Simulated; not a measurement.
# RbO2Gd, revPBE0: a self-consistent calculation at fixed positions

Program: an electronic-structure code (development build), plane waves with its own PAW datasets. The cell is a known structure type with other elements put in, then strained and with its atoms displaced. It was generated, and needn't be a real material.

## Input

Lengths are in Å, energies in eV and positions fractional. Keys for the starting density, mixing and convergence are left out.

```yaml
crystal:
  lattice:
    - [1.754717, 3.145793, 0.005174]
    - [-1.651276, 3.086071, -0.056857]
    - [0.082183, -2.133408, 6.636292]
  atoms:
    - { symbol: Rb, position: [0.023779, 0.980601, 0.000896] }
    - { symbol: O, position: [0.207862, 0.237194, 0.668087] }
    - { symbol: O, position: [0.778793, 0.777486, 0.334931] }
    - { symbol: Gd, position: [0.498144, 0.518496, 0.505295], spin: 7.0 }
kpoints:
  mp_grid: { grid: [4, 4, 2], shift: [0, 0, 0] }
magnetization:
  spin_polarized: true
scf:
  occupations: { method: methfessel_paxton, width: 0.1515 }
hamiltonian:
  pseudopotentials: { kind: paw }
  xc: revpbe0
basis:
  ecutwfc: 420
```

## Result

The hybrid ran on the mesh above. Its free energy and density were then corrected to a 6×6×3 mesh, by adding the change that a revPBE run showed between the two meshes.

- Free energy: -13754.2120 eV per cell, -3438.5530 eV per atom (its zero depends on the PAW datasets)
- Valence electrons: 39
- k-points at the start of the run: 20
- Spin: collinear
- Total spin moment of the cell: about 7.0 μB

Electrons near each atom are the smooth valence density's integral over a sphere (radii in Å: Rb 1.40, O 0.95, Gd 1.40). The spheres may overlap, only waves up to 11 Å⁻¹ are summed, and the values aren't ionic charges. The spin moments are the program's own, from other spheres that don't overlap.

| Atom | Electrons | Spin moment, μB |
|---|---|---|
| Rb 1 | 7.51 | 0.00 |
| O 2 | 5.75 | -0.02 |
| O 3 | 5.72 | -0.02 |
| Gd 4 | 15.89 | 6.83 |

Long-wave Fourier components of the smooth valence density, as its integral over the cell times exp(-iG·r), in electrons:

| h k l | d, Å | Re | Im |
|---|---|---|---|
| 0 0 1 | 6.615 | -14.1 | 0.52 |
| 0 0 2 | 3.308 | 10.9 | -0.71 |
| 1 1 -1 | 3.085 | -4.65 | 0.67 |
| 1 0 0 | 3.007 | -4.22 | -0.66 |
| 1 1 0 | 2.956 | 5.70 | -1.15 |
| 0 1 0 | 2.895 | -4.92 | 1.60 |
| 1 0 -1 | 2.880 | 5.38 | -0.56 |
| 0 1 -1 | 2.853 | 5.58 | -0.03 |
| 1 1 -2 | 2.659 | 19.5 | -0.31 |
| 1 0 1 | 2.614 | 18.8 | -0.53 |
| 0 1 1 | 2.489 | 18.1 | -1.28 |
| 1 1 1 | 2.429 | 0.45 | 0.99 |
| 0 1 -2 | 2.411 | 0.55 | 0.64 |
| 1 0 -2 | 2.382 | 0.07 | -0.71 |

This state isn't known to be the ground state.
